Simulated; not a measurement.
# O6Ag4, Hartree-Fock: a self-consistent calculation at fixed positions

Program: an electronic-structure code (development build), plane waves with its own PAW datasets. The cell is strained, with displaced atoms. It was generated, and needn't be a real material.

## Input

Lengths are in Å, energies in eV and positions fractional. Keys for the starting density, mixing and convergence are left out.

```yaml
crystal:
  lattice:
    - [-0.004283, 0.003317, 3.721181]
    - [-0.002972, -5.323531, 1.855842]
    - [6.524962, -0.000639, -1.868113]
  atoms:
    - { symbol: O, position: [0.847354, 0.02875, 0.030995] }
    - { symbol: O, position: [0.583062, 0.487115, 0.48321] }
    - { symbol: Ag, position: [0.521345, 0.724567, 0.904356] }
    - { symbol: Ag, position: [0.377515, 0.260825, 0.100305] }
    - { symbol: Ag, position: [0.459769, 0.245755, 0.537437] }
    - { symbol: Ag, position: [0.061688, 0.808737, 0.402525] }
    - { symbol: O, position: [0.918874, 0.551403, 0.145001] }
    - { symbol: O, position: [0.3452, 0.478774, 0.807383] }
    - { symbol: O, position: [0.524053, 0.065934, 0.326372] }
    - { symbol: O, position: [0.203127, 0.987391, 0.645614] }
kpoints:
  mp_grid: { grid: [3, 2, 2], shift: [0, 0, 0] }
magnetization:
  spin_polarized: false
scf:
  occupations: { method: fermi_dirac }
hamiltonian:
  pseudopotentials: { kind: paw }
  xc: hf
basis:
  ecutwfc: 420
```

## Result

The hybrid ran on the mesh above. Its free energy and density were then corrected to a 5×4×3 mesh, by adding the change that a PBE run showed between the two meshes.

- Free energy: -33460.7918 eV per cell, -3346.0792 eV per atom (its zero depends on the PAW datasets)
- Valence electrons: 112
- k-points at the start of the run: 8
- Spin: not polarised

Electrons near each atom are the smooth valence density's integral over a sphere (radii in Å: O 0.95, Ag 1.40). The spheres may overlap, only waves up to 11 Å⁻¹ are summed, and the values aren't ionic charges.

| Atom | Electrons |
|---|---|
| O 1 | 5.63 |
| O 2 | 5.90 |
| Ag 3 | 18.52 |
| Ag 4 | 18.49 |
| Ag 5 | 19.36 |
| Ag 6 | 18.16 |
| O 7 | 5.78 |
| O 8 | 5.83 |
| O 9 | 6.09 |
| O 10 | 5.72 |

Long-wave Fourier components of the smooth valence density, as its integral over the cell times exp(-iG·r), in electrons:

| h k l | d, Å | Re | Im |
|---|---|---|---|
| 0 0 1 | 6.523 | -3.26 | -7.66 |
| 0 1 0 | 5.325 | 2.26 | -3.51 |
| 0 1 -1 | 4.126 | -1.39 | 9.33 |
| 0 1 1 | 4.124 | -13.5 | -0.98 |
| 1 0 -1 | 3.396 | -8.62 | 18.0 |
| 1 1 -1 | 3.392 | -30.6 | -24.1 |
| 1 0 0 | 3.392 | -26.6 | -14.9 |
| 1 1 0 | 3.388 | 0.22 | 22.2 |
| 0 0 2 | 3.261 | 25.2 | 3.04 |
| 0 1 -2 | 2.782 | 35.7 | -6.85 |
| 0 1 2 | 2.781 | -32.9 | -5.65 |
| 1 0 -2 | 2.736 | -5.79 | 1.16 |
| 1 1 -2 | 2.735 | -3.46 | -7.41 |
| 1 0 1 | 2.731 | -3.45 | -6.14 |

This state isn't known to be the ground state.
